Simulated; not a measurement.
# YCl6LiCs2, PBE: a self-consistent calculation at fixed positions

Program: an electronic-structure code (development build), plane waves with its own PAW datasets. The cell is strained, with displaced atoms. It was generated, and needn't be a real material.

## Input

Lengths are in Å, energies in eV and positions fractional. Keys for the starting density, mixing and convergence are left out.

```yaml
crystal:
  lattice:
    - [-0.02196, 5.319625, 5.096148]
    - [5.098862, -0.035467, 5.109655]
    - [5.052816, 5.287086, 0.010579]
  atoms:
    - { symbol: "Y", position: [0.973744, 0.981492, 0.004209] }
    - { symbol: Cl, position: [0.703201, 0.299855, 0.2425] }
    - { symbol: Cl, position: [0.297695, 0.700552, 0.261709] }
    - { symbol: Cl, position: [0.284794, 0.767618, 0.739294] }
    - { symbol: Cl, position: [0.770805, 0.269355, 0.722366] }
    - { symbol: Cl, position: [0.203953, 0.254182, 0.790927] }
    - { symbol: Cl, position: [0.757945, 0.746521, 0.22666] }
    - { symbol: Li, position: [0.485092, 0.488766, 0.507457] }
    - { symbol: Cs, position: [0.239199, 0.196075, 0.303587] }
    - { symbol: Cs, position: [0.759658, 0.701288, 0.712914] }
kpoints:
  mp_grid: { grid: [3, 3, 3], shift: [0.5, 0.0, 0.0] }
magnetization:
  spin_polarized: false
scf:
  occupations: { method: fermi_dirac }
  lower_state_search: "off"
hamiltonian:
  pseudopotentials: { kind: paw }
  xc: pbe
basis:
  ecutwfc: 420
```

## Result

- Free energy: -21891.5222 eV per cell, -2189.1522 eV per atom (its zero depends on the PAW datasets)
- Energy extrapolated to zero smearing: -21891.5222 eV per cell
- Valence electrons: 74
- k-points at the start of the run: 14
- Spin: not polarised

Electrons near each atom are the smooth valence density's integral over a sphere (radii in Å: Y 1.40, Cl 1.28, Li 1.40, Cs 1.40). The spheres may overlap, only waves up to 11 Å⁻¹ are summed, and the values aren't ionic charges.

| Atom | Electrons |
|---|---|
| Y 1 | 8.99 |
| Cl 2 | 6.25 |
| Cl 3 | 6.23 |
| Cl 4 | 6.30 |
| Cl 5 | 6.28 |
| Cl 6 | 6.27 |
| Cl 7 | 6.35 |
| Li 8 | 2.77 |
| Cs 9 | 6.70 |
| Cs 10 | 6.72 |

Long-wave Fourier components of the smooth valence density, as its integral over the cell times exp(-iG·r), in electrons:

| h k l | d, Å | Re | Im |
|---|---|---|---|
| 0 1 0 | 6.001 | 2.27 | 0.81 |
| 1 0 0 | 5.979 | 4.87 | 1.42 |
| 1 1 1 | 5.947 | 9.58 | 2.12 |
| 0 0 1 | 5.930 | 3.28 | -0.15 |
| 1 0 1 | 5.321 | 9.91 | 5.50 |
| 1 1 0 | 5.098 | 9.74 | -5.75 |
| 0 1 1 | 5.087 | 10.2 | 0.46 |
| 1 -1 0 | 3.701 | 8.68 | -0.66 |
| 0 1 -1 | 3.682 | 7.05 | 0.82 |
| 2 1 1 | 3.680 | 6.61 | 5.67 |
| 1 1 2 | 3.653 | 6.23 | 4.09 |
| 1 2 1 | 3.609 | 5.88 | 9.78 |
| 1 0 -1 | 3.592 | 7.64 | -1.71 |
| 1 -1 1 | 3.196 | 2.94 | -0.83 |

This state isn't known to be the ground state.
